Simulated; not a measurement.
# SmSi2Ru2, a composed functional: a self-consistent calculation at fixed positions

Program: an electronic-structure code (development build), plane waves with its own PAW datasets. The cell matches entry 1538169 of the Crystallography Open Database, at 0.962 times its volume per atom.

## Input

Lengths are in Å, energies in eV and positions fractional. Keys for the starting density, mixing and convergence are left out.

```yaml
crystal:
  lattice:
    - [-2.05855044, 2.05855044, 4.76763441]
    - [2.05855044, -2.05855044, 4.76763441]
    - [2.05855044, 2.05855044, -4.76763441]
  atoms:
    - { symbol: Sm, position: [0.0, 0.0, 0.0] }
    - { symbol: Si, position: [0.375, 0.375, 0.0] }
    - { symbol: Si, position: [0.625, 0.625, 0.0] }
    - { symbol: Ru, position: [0.75, 0.25, 0.5] }
    - { symbol: Ru, position: [0.25, 0.75, 0.5] }
kpoints:
  mp_grid: { grid: [3, 3, 4], shift: [0, 0, 0] }
magnetization:
  spin_polarized: false
scf:
  occupations: { method: cold, width: 0.0342 }
hamiltonian:
  pseudopotentials: { kind: paw }
  xc:
    exchange: pbe
    correlation: pbe
    exx: { coeff: 0.123, omega: 0.299 }
basis:
  ecutwfc: 420
```

## Result

The hybrid ran on the mesh above. Its free energy and density were then corrected to a 5×5×6 mesh, by adding the change that a PBE run showed between the two meshes.

- Free energy: -21275.4023 eV per cell, -4255.0805 eV per atom (its zero depends on the PAW datasets)
- Valence electrons: 56
- Spin: not polarised

Electrons near each atom are the smooth valence density's integral over a sphere (radii in Å: Sm 1.40, Si 1.40, Ru 1.40). The spheres may overlap, only waves up to 11 Å⁻¹ are summed, and the values aren't ionic charges.

| Atom | Electrons |
|---|---|
| Sm 1 | 13.76 |
| Si 2 | 4.06 |
| Si 3 | 4.06 |
| Ru 4 | 15.52 |
| Ru 5 | 15.52 |

Long-wave Fourier components of the smooth valence density, as its integral over the cell times exp(-iG·r), in electrons:

| h k l | d, Å | Re | Im |
|---|---|---|---|
| 1 1 -1 | 4.768 | -13.9 | 0.00 |
| 0 1 0 | 3.780 | 7.97 | 0.00 |
| 0 1 -1 | 3.780 | 7.97 | 0.00 |
| 1 0 0 | 3.780 | 7.98 | 0.00 |
| 1 0 -1 | 3.780 | 7.96 | 0.00 |
| 0 0 1 | 2.911 | -8.42 | 0.00 |
| 1 -1 0 | 2.911 | -8.42 | 0.00 |
| 1 2 -2 | 2.516 | 7.94 | 0.00 |
| 1 2 -1 | 2.516 | 7.96 | 0.00 |
| 2 1 -2 | 2.516 | 7.95 | 0.00 |
| 2 1 -1 | 2.516 | 7.96 | 0.00 |
| 0 2 -1 | 2.485 | 22.8 | 0.00 |
| 1 1 0 | 2.485 | 22.8 | 0.00 |
| 1 1 -2 | 2.485 | 22.8 | 0.00 |

This state isn't known to be the ground state.
